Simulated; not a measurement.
# SiB6, a composed functional: a self-consistent calculation at fixed positions

Program: an electronic-structure code (development build), plane waves with its own PAW datasets. The cell is a known structure type with other elements put in, then strained and with its atoms displaced. It was generated, and needn't be a real material.

## Input

Lengths are in Å, energies in eV and positions fractional. Keys for the starting density, mixing and convergence are left out.

```yaml
crystal:
  lattice:
    - [3.777165, 0.002775, -0.005372]
    - [0.002775, 3.764228, -0.020805]
    - [-0.005372, -0.020805, 3.781063]
  atoms:
    - { symbol: Si, position: [0.989016, 0.019929, 0.021632] }
    - { symbol: B, position: [0.482318, 0.514101, 0.186182] }
    - { symbol: B, position: [0.473825, 0.489215, 0.770126] }
    - { symbol: B, position: [0.189721, 0.495313, 0.525461] }
    - { symbol: B, position: [0.828832, 0.517891, 0.478258] }
    - { symbol: B, position: [0.49492, 0.162998, 0.490468] }
    - { symbol: B, position: [0.520107, 0.793529, 0.47517] }
kpoints:
  mp_grid: { grid: [5, 5, 5], shift: [0.5, 0.5, 0.0] }
magnetization:
  spin_polarized: false
scf:
  occupations: { method: fermi_dirac, width: 0.0217 }
  lower_state_search: "off"
hamiltonian:
  pseudopotentials: { kind: paw }
  xc: { exchange: slater, correlation: lyp }
basis:
  ecutwfc: 420
```

## Result

- Free energy: -1462.1071 eV per cell, -208.8724 eV per atom (its zero depends on the PAW datasets)
- Energy extrapolated to zero smearing: -1462.1071 eV per cell
- Valence electrons: 22
- k-points at the start of the run: 63
- Spin: not polarised

Electrons near each atom are the smooth valence density's integral over a sphere (radii in Å: Si 1.40, B 1.15). The spheres may overlap, only waves up to 11 Å⁻¹ are summed, and the values aren't ionic charges.

| Atom | Electrons |
|---|---|
| Si 1 | 2.82 |
| B 2 | 4.01 |
| B 3 | 4.34 |
| B 4 | 4.46 |
| B 5 | 4.11 |
| B 6 | 4.02 |
| B 7 | 4.54 |

Long-wave Fourier components of the smooth valence density, as its integral over the cell times exp(-iG·r), in electrons:

| h k l | d, Å | Re | Im |
|---|---|---|---|
| 0 0 1 | 3.781 | -5.01 | -0.39 |
| 1 0 0 | 3.777 | -4.41 | -0.36 |
| 0 1 0 | 3.764 | -4.53 | 0.26 |
| 0 1 -1 | 2.682 | 1.17 | 0.03 |
| 1 0 -1 | 2.676 | 0.99 | -0.18 |
| 1 0 1 | 2.668 | 1.83 | 0.01 |
| 1 1 0 | 2.668 | 0.69 | 0.31 |
| 1 -1 0 | 2.664 | 1.33 | 0.77 |
| 0 1 1 | 2.653 | 1.75 | -0.69 |
| 1 1 -1 | 2.190 | 2.78 | -0.12 |
| 1 -1 1 | 2.184 | 1.69 | 0.02 |
| 1 -1 -1 | 2.172 | 1.79 | -0.24 |
| 1 1 1 | 2.170 | 1.67 | 0.17 |
| 0 0 2 | 1.890 | 1.17 | -0.04 |

This state isn't known to be the ground state.
